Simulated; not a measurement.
# InNaRb2F6, PBE: a self-consistent calculation at fixed positions

Program: an electronic-structure code (development build), plane waves with its own PAW datasets. The cell is a known structure type with other elements put in, then strained and with its atoms displaced. It was generated, and needn't be a real material.

## Input

Lengths are in Å, energies in eV and positions fractional. Keys for the starting density, mixing and convergence are left out.

```yaml
crystal:
  lattice:
    - [0.001298, 4.355674, 4.448118]
    - [4.435929, -0.039917, 4.489332]
    - [4.418631, 4.37959, -0.022618]
  atoms:
    - { symbol: In, position: [0.008207, 0.00116, 0.991515] }
    - { symbol: Na, position: [0.482681, 0.49558, 0.502898] }
    - { symbol: Rb, position: [0.236097, 0.260563, 0.25995] }
    - { symbol: Rb, position: [0.752808, 0.754428, 0.734642] }
    - { symbol: F, position: [0.231432, 0.226655, 0.770634] }
    - { symbol: F, position: [0.765452, 0.76675, 0.226881] }
    - { symbol: F, position: [0.790819, 0.221211, 0.203215] }
    - { symbol: F, position: [0.226148, 0.767361, 0.778111] }
    - { symbol: F, position: [0.238885, 0.78414, 0.229303] }
    - { symbol: F, position: [0.782562, 0.237335, 0.753655] }
kpoints:
  mp_grid: { grid: [4, 4, 4], shift: [0.0, 0.0, 0.5] }
magnetization:
  spin_polarized: false
scf:
  occupations: { method: fermi_dirac }
  lower_state_search: "off"
hamiltonian:
  pseudopotentials: { kind: paw }
  xc: pbe
basis:
  ecutwfc: 420
```

## Result

- Free energy: -18479.2287 eV per cell, -1847.9229 eV per atom (its zero depends on the PAW datasets)
- Energy extrapolated to zero smearing: -18479.2287 eV per cell
- Valence electrons: 82
- k-points at the start of the run: 32
- Spin: not polarised

Electrons near each atom are the smooth valence density's integral over a sphere (radii in Å: In 1.40, Na 1.40, Rb 1.40, F 0.96). The spheres may overlap, only waves up to 11 Å⁻¹ are summed, and the values aren't ionic charges.

| Atom | Electrons |
|---|---|
| In 1 | 12.12 |
| Na 2 | 8.28 |
| Rb 3 | 7.45 |
| Rb 4 | 7.45 |
| F 5 | 6.74 |
| F 6 | 6.69 |
| F 7 | 6.76 |
| F 8 | 6.73 |
| F 9 | 6.72 |
| F 10 | 6.72 |

Long-wave Fourier components of the smooth valence density, as its integral over the cell times exp(-iG·r), in electrons:

| h k l | d, Å | Re | Im |
|---|---|---|---|
| 0 1 0 | 5.154 | 7.66 | -0.28 |
| 0 0 1 | 5.128 | 7.23 | 0.89 |
| 1 1 1 | 5.093 | 7.48 | -0.86 |
| 1 0 0 | 5.091 | 8.97 | -1.57 |
| 1 1 0 | 4.480 | 18.0 | -1.73 |
| 0 1 1 | 4.427 | 18.9 | -0.07 |
| 1 0 1 | 4.387 | 18.1 | 0.54 |
| 0 1 -1 | 3.157 | 12.7 | 0.22 |
| 1 2 1 | 3.155 | 12.7 | -2.66 |
| 1 0 -1 | 3.142 | 13.2 | -0.04 |
| 1 -1 0 | 3.122 | 13.1 | 1.75 |
| 2 1 1 | 3.112 | 12.3 | 2.41 |
| 1 1 2 | 3.111 | 12.9 | 1.03 |
| 1 2 0 | 2.708 | -0.68 | -1.98 |

This state isn't known to be the ground state.
